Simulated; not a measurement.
# Zn4As2O10, a composed functional: a self-consistent calculation at fixed positions

Program: an electronic-structure code (development build), plane waves with its own PAW datasets. The cell is disordered. It was generated, and needn't be a real material.

## Input

Lengths are in Å, energies in eV and positions fractional. Keys for the starting density, mixing and convergence are left out.

```yaml
crystal:
  lattice:
    - [7.568883, 0.971955, -1.22775]
    - [-0.370773, 5.609372, -0.513506]
    - [-0.482294, 0.201507, 5.06657]
  atoms:
    - { symbol: Zn, position: [0.697705, 0.943056, 0.519012] }
    - { symbol: Zn, position: [0.702463, 0.449791, 0.24326] }
    - { symbol: Zn, position: [0.916219, 0.51275, 0.867072] }
    - { symbol: Zn, position: [0.143826, 0.447382, 0.497926] }
    - { symbol: As, position: [0.34333, 0.102094, 0.245237] }
    - { symbol: As, position: [0.194054, 0.975953, 0.696316] }
    - { symbol: O, position: [0.722944, 0.938218, 0.011479] }
    - { symbol: O, position: [0.575972, 0.488758, 0.6411] }
    - { symbol: O, position: [0.413049, 0.640741, 0.869316] }
    - { symbol: O, position: [0.113412, 0.820963, 0.093167] }
    - { symbol: O, position: [0.93459, 0.078294, 0.899855] }
    - { symbol: O, position: [0.369666, 0.715765, 0.45069] }
    - { symbol: O, position: [0.482639, 0.18909, 0.80798] }
    - { symbol: O, position: [0.931741, 0.119641, 0.355511] }
    - { symbol: O, position: [0.269748, 0.512469, 0.11118] }
    - { symbol: O, position: [0.920765, 0.760866, 0.288269] }
kpoints:
  mp_grid: { grid: [3, 3, 4], shift: [0.5, 0.5, 0.5] }
magnetization:
  spin_polarized: false
scf:
  occupations: { method: gaussian, width: 0.1889 }
  lower_state_search: "off"
hamiltonian:
  pseudopotentials: { kind: paw }
  xc: { exchange: { rpw86: 0.49, pbe: 0.51 }, correlation: vwn5 }
basis:
  ecutwfc: 420
```

## Result

- Free energy: -29033.1886 eV per cell, -1814.5743 eV per atom (its zero depends on the PAW datasets)
- Energy extrapolated to zero smearing: -29033.0912 eV per cell
- Valence electrons: 138
- k-points at the start of the run: 18
- Spin: not polarised

Electrons near each atom are the smooth valence density's integral over a sphere (radii in Å: Zn 1.40, As 1.40, O 0.95). The spheres may overlap, only waves up to 11 Å⁻¹ are summed, and the values aren't ionic charges.

| Atom | Electrons |
|---|---|
| Zn 1 | 10.71 |
| Zn 2 | 10.67 |
| Zn 3 | 10.73 |
| Zn 4 | 10.82 |
| As 5 | 13.50 |
| As 6 | 13.47 |
| O 7 | 5.25 |
| O 8 | 5.28 |
| O 9 | 5.27 |
| O 10 | 5.31 |
| O 11 | 5.32 |
| O 12 | 5.33 |
| O 13 | 5.28 |
| O 14 | 5.37 |
| O 15 | 5.32 |
| O 16 | 5.35 |

Long-wave Fourier components of the smooth valence density, as its integral over the cell times exp(-iG·r), in electrons:

| h k l | d, Å | Re | Im |
|---|---|---|---|
| 1 0 0 | 7.476 | 5.24 | -7.90 |
| 0 1 0 | 5.627 | 5.81 | 2.66 |
| 0 0 1 | 4.935 | -6.02 | -3.82 |
| 1 0 -1 | 4.675 | 1.46 | 2.21 |
| 1 1 0 | 4.646 | -0.63 | -1.65 |
| 1 -1 0 | 4.359 | 0.65 | -8.42 |
| 0 1 -1 | 3.762 | -0.81 | -0.62 |
| 2 0 0 | 3.738 | -15.2 | 3.77 |
| 1 0 1 | 3.723 | 6.44 | 4.84 |
| 1 1 -1 | 3.721 | -0.69 | -4.09 |
| 0 1 1 | 3.661 | -6.01 | 2.45 |
| 1 -1 -1 | 3.482 | 2.54 | -10.6 |
| 2 0 -1 | 3.405 | -0.51 | 3.67 |
| 2 1 0 | 3.213 | -7.71 | -0.43 |

This state isn't known to be the ground state.
